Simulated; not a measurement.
# Tm4In2Ge4, PBE: a self-consistent calculation at fixed positions

Program: an electronic-structure code (development build), plane waves with its own PAW datasets. The cell is a known structure type with other elements put in, at an estimated volume. It was generated, and needn't be a real material.

## Input

Lengths are in Å, energies in eV and positions fractional. Keys for the starting density, mixing and convergence are left out.

```yaml
crystal:
  lattice:
    - [7.240836, 0.0, 0.0]
    - [0.0, 7.240836, 0.0]
    - [0.0, 0.0, 4.172799]
  atoms:
    - { symbol: Tm, position: [0.17858, 0.67858, 0.5] }
    - { symbol: Tm, position: [0.32142, 0.17858, 0.5] }
    - { symbol: Tm, position: [0.82142, 0.32142, 0.5] }
    - { symbol: Tm, position: [0.67858, 0.82142, 0.5] }
    - { symbol: In, position: [0.0, 0.0, 0.0] }
    - { symbol: In, position: [0.5, 0.5, 0.0] }
    - { symbol: Ge, position: [0.37909, 0.87909, 0.0] }
    - { symbol: Ge, position: [0.12091, 0.37909, 0.0] }
    - { symbol: Ge, position: [0.62091, 0.12091, 0.0] }
    - { symbol: Ge, position: [0.87909, 0.62091, 0.0] }
kpoints:
  mp_grid: { grid: [3, 3, 4], shift: [0.5, 0.5, 0.0] }
magnetization:
  spin_polarized: false
scf:
  occupations: { method: fermi_dirac, width: 0.0536 }
  lower_state_search: "off"
hamiltonian:
  pseudopotentials: { kind: paw }
  xc: pbe
basis:
  ecutwfc: 420
```

## Result

- Free energy: -80026.8100 eV per cell, -8002.6810 eV per atom (its zero depends on the PAW datasets)
- Energy extrapolated to zero smearing: -80026.5308 eV per cell
- Valence electrons: 174
- k-points at the start of the run: 9
- Spin: not polarised

Electrons near each atom are the smooth valence density's integral over a sphere (radii in Å: Tm 1.40, In 1.40, Ge 1.40). The spheres may overlap, only waves up to 11 Å⁻¹ are summed, and the values aren't ionic charges.

| Atom | Electrons |
|---|---|
| Tm 1 | 20.95 |
| Tm 2 | 20.95 |
| Tm 3 | 20.95 |
| Tm 4 | 20.95 |
| In 5 | 11.40 |
| In 6 | 11.40 |
| Ge 7 | 13.15 |
| Ge 8 | 13.15 |
| Ge 9 | 13.15 |
| Ge 10 | 13.15 |

Long-wave Fourier components of the smooth valence density, as its integral over the cell times exp(-iG·r), in electrons:

| h k l | d, Å | Re | Im |
|---|---|---|---|
| 1 1 0 | 5.120 | -19.3 | 0.00 |
| 1 -1 0 | 5.120 | -19.3 | 0.00 |
| 0 0 1 | 4.173 | -9.43 | 0.00 |
| 0 2 0 | 3.620 | -23.6 | 0.00 |
| 2 0 0 | 3.620 | -23.6 | 0.00 |
| 1 2 0 | 3.238 | -18.3 | 0.00 |
| 1 -2 0 | 3.238 | 18.3 | 0.00 |
| 2 1 0 | 3.238 | 18.3 | 0.00 |
| 2 -1 0 | 3.238 | -18.3 | 0.00 |
| 1 1 1 | 3.235 | 7.23 | 0.00 |
| 1 1 -1 | 3.235 | 7.23 | 0.00 |
| 1 -1 1 | 3.235 | 7.23 | 0.00 |
| 1 -1 -1 | 3.235 | 7.23 | 0.00 |
| 0 2 1 | 2.735 | 52.8 | 0.00 |

This state isn't known to be the ground state.
